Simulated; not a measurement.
# H6Mg2K2, PBE: a self-consistent calculation at fixed positions

Program: an electronic-structure code (development build), plane waves with its own PAW datasets. The cell is strained, with displaced atoms. It was generated, and needn't be a real material.

## Input

Lengths are in Å, energies in eV and positions fractional. Keys for the starting density, mixing and convergence are left out.

```yaml
crystal:
  lattice:
    - [3.89189, -0.206712, -4.002807]
    - [-0.127335, 4.089665, 0.079377]
    - [3.980419, -0.047958, 4.091336]
  atoms:
    - { symbol: H, position: [0.263036, 0.509083, 0.762496] }
    - { symbol: H, position: [0.754023, 0.528412, 0.29836] }
    - { symbol: H, position: [0.016118, 0.933849, 0.483126] }
    - { symbol: H, position: [0.519647, 0.991013, 0.014219] }
    - { symbol: H, position: [0.214744, 0.567545, 0.254578] }
    - { symbol: H, position: [0.75526, 0.462851, 0.762063] }
    - { symbol: Mg, position: [0.060203, 0.474734, 0.494873] }
    - { symbol: Mg, position: [0.476558, 0.516034, 0.980747] }
    - { symbol: K, position: [0.01522, 0.967195, 0.029476] }
    - { symbol: K, position: [0.498949, 0.004453, 0.509663] }
kpoints:
  mp_grid: { grid: [3, 5, 3], shift: [0.5, 0.5, 0.5] }
magnetization:
  spin_polarized: false
scf:
  occupations: { method: fermi_dirac }
  lower_state_search: "off"
hamiltonian:
  pseudopotentials: { kind: paw }
  xc: pbe
basis:
  ecutwfc: 420
```

## Result

- Free energy: -7019.7225 eV per cell, -701.9723 eV per atom (its zero depends on the PAW datasets)
- Energy extrapolated to zero smearing: -7019.7225 eV per cell
- Valence electrons: 44
- k-points at the start of the run: 23
- Spin: not polarised

Electrons near each atom are the smooth valence density's integral over a sphere (radii in Å: H 0.66, Mg 1.40, K 1.40). The spheres may overlap, only waves up to 11 Å⁻¹ are summed, and the values aren't ionic charges.

| Atom | Electrons |
|---|---|
| H 1 | 0.72 |
| H 2 | 0.63 |
| H 3 | 0.66 |
| H 4 | 0.65 |
| H 5 | 0.70 |
| H 6 | 0.64 |
| Mg 7 | 9.12 |
| Mg 8 | 9.01 |
| K 9 | 7.88 |
| K 10 | 7.88 |

Long-wave Fourier components of the smooth valence density, as its integral over the cell times exp(-iG·r), in electrons:

| h k l | d, Å | Re | Im |
|---|---|---|---|
| 0 0 1 | 5.705 | -0.36 | -0.32 |
| 1 0 0 | 5.570 | -0.34 | -5.07 |
| 0 1 0 | 4.081 | -5.10 | 1.51 |
| 1 0 -1 | 4.044 | -4.49 | 4.22 |
| 1 0 1 | 3.929 | -4.72 | -1.80 |
| 1 -1 0 | 3.413 | -0.16 | 3.33 |
| 0 1 -1 | 3.348 | -0.78 | 4.36 |
| 0 1 1 | 3.291 | 0.78 | 1.25 |
| 1 1 0 | 3.183 | 0.42 | 2.89 |
| 1 -1 -1 | 2.932 | 21.3 | -2.45 |
| 1 -1 1 | 2.926 | 20.3 | -2.31 |
| 0 0 2 | 2.853 | 21.4 | 0.59 |
| 1 1 -1 | 2.817 | 21.3 | -0.94 |
| 2 0 0 | 2.785 | 19.3 | -4.03 |

This state isn't known to be the ground state.
